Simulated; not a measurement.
# GeBaAg2Se4, PBE: a self-consistent calculation at fixed positions

Program: an electronic-structure code (development build), plane waves with its own PAW datasets. The cell is strained, with displaced atoms. It was generated, and needn't be a real material.

## Input

Lengths are in Å, energies in eV and positions fractional. Keys for the starting density, mixing and convergence are left out.

```yaml
crystal:
  lattice:
    - [-3.635107, 3.95099, 4.149024]
    - [3.501341, -3.914416, 4.00244]
    - [3.480457, 3.764131, -4.116838]
  atoms:
    - { symbol: Ge, position: [0.533234, 0.553942, 0.064964] }
    - { symbol: Ba, position: [0.026581, 0.031991, 0.038895] }
    - { symbol: Ag, position: [0.76605, 0.283008, 0.553322] }
    - { symbol: Ag, position: [0.294449, 0.785038, 0.4656] }
    - { symbol: Se, position: [0.776466, 0.861657, 0.362455] }
    - { symbol: Se, position: [0.529244, 0.440766, 0.672336] }
    - { symbol: Se, position: [0.080518, 0.523607, 0.955996] }
    - { symbol: Se, position: [0.469424, 0.092608, 0.957328] }
kpoints:
  mp_grid: { grid: [3, 4, 4], shift: [0.5, 0.5, 0.0] }
magnetization:
  spin_polarized: false
scf:
  occupations: { method: fermi_dirac }
  lower_state_search: "off"
hamiltonian:
  pseudopotentials: { kind: paw }
  xc: pbe
basis:
  ecutwfc: 420
```

## Result

- Free energy: -47301.9274 eV per cell, -5912.7409 eV per atom (its zero depends on the PAW datasets)
- Energy extrapolated to zero smearing: -47301.9258 eV per cell
- Valence electrons: 126
- k-points at the start of the run: 24
- Spin: not polarised

Electrons near each atom are the smooth valence density's integral over a sphere (radii in Å: Ge 1.40, Ba 1.40, Ag 1.40, Se 1.40). The spheres may overlap, only waves up to 11 Å⁻¹ are summed, and the values aren't ionic charges.

| Atom | Electrons |
|---|---|
| Ge 1 | 13.92 |
| Ba 2 | 7.31 |
| Ag 3 | 18.42 |
| Ag 4 | 17.98 |
| Se 5 | 15.86 |
| Se 6 | 15.24 |
| Se 7 | 15.23 |
| Se 8 | 14.96 |

Long-wave Fourier components of the smooth valence density, as the integral over the cell of the density times exp(-iG·r), in electrons:

| h k l | d, Å | Re | Im |
|---|---|---|---|
| 1 0 0 | 5.622 | -21.3 | 8.82 |
| 0 1 -1 | 5.579 | -30.5 | 10.0 |
| 1 0 -1 | 5.386 | -0.79 | -8.41 |
| 1 -1 0 | 5.282 | -13.4 | -4.17 |
| 0 1 0 | 5.215 | -10.8 | 2.66 |
| 0 0 1 | 5.069 | -2.74 | 4.76 |
| 1 1 -1 | 4.074 | -33.8 | 0.45 |
| 1 -1 1 | 3.855 | 23.8 | -14.6 |
| 1 -1 -1 | 3.487 | -2.65 | 7.78 |
| 2 0 -1 | 3.273 | 46.8 | -36.0 |
| 1 1 -2 | 3.205 | 24.5 | 30.8 |
| 2 -1 0 | 3.191 | -15.2 | 35.7 |
| 0 2 -1 | 3.180 | 43.3 | -49.2 |
| 1 1 0 | 3.147 | 20.1 | 5.12 |

This state isn't known to be the ground state.
